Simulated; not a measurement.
# Ga2Te4Ag2, PBE: a self-consistent calculation at fixed positions

Program: an electronic-structure code (development build), plane waves with its own PAW datasets. The cell is a known structure type with other elements put in, at an estimated volume. It was generated, and needn't be a real material.

## Input

Lengths are in Å, energies in eV and positions fractional. Keys for the starting density, mixing and convergence are left out.

```yaml
crystal:
  lattice:
    - [0.0, 0.0, 6.733368]
    - [4.13369, -4.13369, 3.366684]
    - [4.13369, 4.13369, -3.366684]
  atoms:
    - { symbol: Ga, position: [0.75, 0.5, 0.5] }
    - { symbol: Ga, position: [0.25, 0.5, 0.5] }
    - { symbol: Te, position: [0.67, 0.5, 0.84] }
    - { symbol: Te, position: [0.17, 0.16, 0.5] }
    - { symbol: Te, position: [0.33, 0.5, 0.16] }
    - { symbol: Te, position: [0.83, 0.84, 0.5] }
    - { symbol: Ag, position: [0.25, 0.0, 0.0] }
    - { symbol: Ag, position: [0.75, 0.0, 0.0] }
kpoints:
  mp_grid: { grid: [4, 3, 3], shift: [0.5, 0.5, 0.5] }
magnetization:
  spin_polarized: false
scf:
  occupations: { method: gaussian, width: 0.0671 }
  lower_state_search: "off"
hamiltonian:
  pseudopotentials: { kind: paw }
  xc: pbe
basis:
  ecutwfc: 420
```

## Result

- Free energy: -50667.2116 eV per cell, -6333.4015 eV per atom (its zero depends on the PAW datasets)
- Energy extrapolated to zero smearing: -50667.2115 eV per cell
- Valence electrons: 128
- k-points at the start of the run: 12
- Spin: not polarised

Electrons near each atom are the smooth valence density's integral over a sphere (radii in Å: Ga 1.40, Te 1.40, Ag 1.40). The spheres may overlap, only waves up to 11 Å⁻¹ are summed, and the values aren't ionic charges.

| Atom | Electrons |
|---|---|
| Ga 1 | 12.12 |
| Ga 2 | 12.12 |
| Te 3 | 14.14 |
| Te 4 | 14.14 |
| Te 5 | 14.14 |
| Te 6 | 14.14 |
| Ag 7 | 17.72 |
| Ag 8 | 17.72 |

Long-wave Fourier components of the smooth valence density, as the integral over the cell of the density times exp(-iG·r), in electrons:

| h k l | d, Å | Re | Im |
|---|---|---|---|
| 0 0 1 | 5.846 | -2.00 | 0.00 |
| 0 1 0 | 5.846 | -2.00 | 0.00 |
| 0 1 1 | 4.134 | 25.9 | 0.00 |
| 0 1 -1 | 4.134 | 25.9 | 0.00 |
| 2 1 -1 | 3.367 | -4.94 | 0.00 |
| 1 0 1 | 3.241 | -29.7 | 0.00 |
| 1 0 -2 | 3.241 | 29.7 | 0.00 |
| 1 1 1 | 3.241 | 29.7 | 0.00 |
| 1 1 -2 | 3.241 | -29.7 | 0.00 |
| 1 2 0 | 3.241 | -29.7 | 0.00 |
| 1 2 -1 | 3.241 | 29.7 | 0.00 |
| 1 -1 0 | 3.241 | 29.7 | 0.00 |
| 1 -1 -1 | 3.241 | -29.7 | 0.00 |
| 0 0 2 | 2.923 | 52.9 | 0.00 |

This state isn't known to be the ground state.
